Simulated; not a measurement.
# Ni2Sr, r2SCAN: a self-consistent calculation at fixed positions

Program: an electronic-structure code (development build), plane waves with its own PAW datasets. The cell is a known structure type with other elements put in, then strained and with its atoms displaced. It was generated, and needn't be a real material.

## Input

Lengths are in Å, energies in eV and positions fractional. Keys for the starting density, mixing and convergence are left out.

```yaml
crystal:
  lattice:
    - [0.034365, 4.037867, -0.02682]
    - [3.94212, 0.034365, 0.006307]
    - [1.980563, 2.068775, -4.952901]
  atoms:
    - { symbol: Ni, position: [0.70626, 0.295876, 0.506005] }
    - { symbol: Ni, position: [0.249141, 0.777038, 0.533939] }
    - { symbol: Sr, position: [0.036185, 0.083481, 0.005212] }
kpoints:
  mp_grid: { grid: [5, 5, 4], shift: [0.0, 0.5, 0.0] }
magnetization:
  spin_polarized: false
scf:
  occupations: { method: methfessel_paxton, width: 0.0124 }
  lower_state_search: "off"
hamiltonian:
  pseudopotentials: { kind: paw }
  xc: r2scan
basis:
  ecutwfc: 500
```

## Result

- Free energy: -15243.3913 eV per cell, -5081.1304 eV per atom (its zero depends on the PAW datasets)
- Energy extrapolated to zero smearing: -15243.3912 eV per cell
- Valence electrons: 46
- k-points at the start of the run: 51
- Spin: not polarised

Electrons near each atom are the smooth valence density's integral over a sphere (radii in Å: Ni 1.38, Sr 1.40). The spheres may overlap, only waves up to 11 Å⁻¹ are summed, and the values aren't ionic charges.

| Atom | Electrons |
|---|---|
| Ni 1 | 17.19 |
| Ni 2 | 17.19 |
| Sr 3 | 8.04 |

Long-wave Fourier components of the smooth valence density, as its integral over the cell times exp(-iG·r), in electrons:

| h k l | d, Å | Re | Im |
|---|---|---|---|
| 0 0 1 | 4.942 | -24.9 | 3.82 |
| 1 0 1 | 3.755 | 12.2 | -1.39 |
| 1 0 0 | 3.720 | 1.61 | -1.85 |
| 0 1 0 | 3.666 | 3.16 | -2.42 |
| 0 1 1 | 3.657 | 3.98 | -2.68 |
| 1 1 1 | 2.845 | -22.5 | 2.46 |
| 1 -1 0 | 2.796 | -19.9 | -8.04 |
| 1 0 2 | 2.569 | -3.99 | -0.23 |
| 1 0 -1 | 2.536 | 4.78 | -0.38 |
| 0 1 -1 | 2.532 | 6.88 | -2.09 |
| 0 1 2 | 2.524 | 5.60 | -3.37 |
| 1 1 2 | 2.473 | 24.8 | -10.6 |
| 0 0 2 | 2.471 | 26.6 | -6.19 |
| 1 1 0 | 2.458 | 26.8 | -4.57 |

This state isn't known to be the ground state.
